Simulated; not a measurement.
# Pd2NdSi2, PBE: a self-consistent calculation at fixed positions

Program: an electronic-structure code (development build), plane waves with its own PAW datasets. The cell matches entry 1538950 of the Crystallography Open Database, at 1.049 times its volume per atom.

## Input

Lengths are in Å, energies in eV and positions fractional. Keys for the starting density, mixing and convergence are left out.

```yaml
crystal:
  lattice:
    - [-2.13499754, 2.13499754, 5.02433041]
    - [2.13499754, -2.13499754, 5.02433041]
    - [2.13499754, 2.13499754, -5.02433041]
  atoms:
    - { symbol: Pd, position: [0.75, 0.25, 0.5], spin: 1.0 }
    - { symbol: Pd, position: [0.25, 0.75, 0.5], spin: 1.0 }
    - { symbol: Nd, position: [0.0, 0.0, 0.0], spin: 3.0 }
    - { symbol: Si, position: [0.375, 0.375, 0.0] }
    - { symbol: Si, position: [0.625, 0.625, 0.0] }
kpoints:
  mp_grid: { grid: [5, 5, 6], shift: [0.5, 0.5, 0.0] }
magnetization:
  spin_polarized: true
scf:
  occupations: { method: fermi_dirac, width: 0.0203 }
hamiltonian:
  pseudopotentials: { kind: paw }
  xc: pbe
basis:
  ecutwfc: 420
```

## Result

- Free energy: -22552.7074 eV per cell, -4510.5415 eV per atom (its zero depends on the PAW datasets)
- Energy extrapolated to zero smearing: -22552.7048 eV per cell
- Valence electrons: 58
- k-points at the start of the run: 48
- Spin: collinear
- Total spin moment of the cell: about 3.4 μB

Electrons near each atom are the smooth valence density's integral over a sphere (radii in Å: Pd 1.40, Nd 1.40, Si 1.40). The spheres may overlap, only waves up to 11 Å⁻¹ are summed, and the values aren't ionic charges. The spin moments are the program's own, from other spheres that don't overlap.

| Atom | Electrons | Spin moment, μB |
|---|---|---|
| Pd 1 | 17.49 | 0.01 |
| Pd 2 | 17.49 | 0.01 |
| Nd 3 | 11.50 | 3.26 |
| Si 4 | 3.54 | 0.00 |
| Si 5 | 3.54 | 0.00 |

Long-wave Fourier components of the smooth valence density, as its integral over the cell times exp(-iG·r), in electrons:

| h k l | d, Å | Re | Im |
|---|---|---|---|
| 1 1 -1 | 5.024 | -20.2 | 0.00 |
| 0 1 0 | 3.930 | 5.95 | 0.00 |
| 0 1 -1 | 3.930 | 5.95 | 0.00 |
| 1 0 0 | 3.930 | 5.95 | 0.00 |
| 1 0 -1 | 3.930 | 5.95 | 0.00 |
| 0 0 1 | 3.019 | -14.7 | 0.00 |
| 1 -1 0 | 3.019 | -14.7 | 0.00 |
| 1 2 -2 | 2.635 | 6.40 | 0.00 |
| 1 2 -1 | 2.635 | 6.40 | 0.00 |
| 2 1 -2 | 2.635 | 6.40 | 0.00 |
| 2 1 -1 | 2.635 | 6.40 | 0.00 |
| 0 2 -1 | 2.588 | 25.7 | 0.00 |
| 1 1 0 | 2.588 | 25.7 | 0.00 |
| 1 1 -2 | 2.588 | 25.7 | 0.00 |

This state isn't known to be the ground state. An open f shell has many self-consistent states, and a run often ends in a higher one.
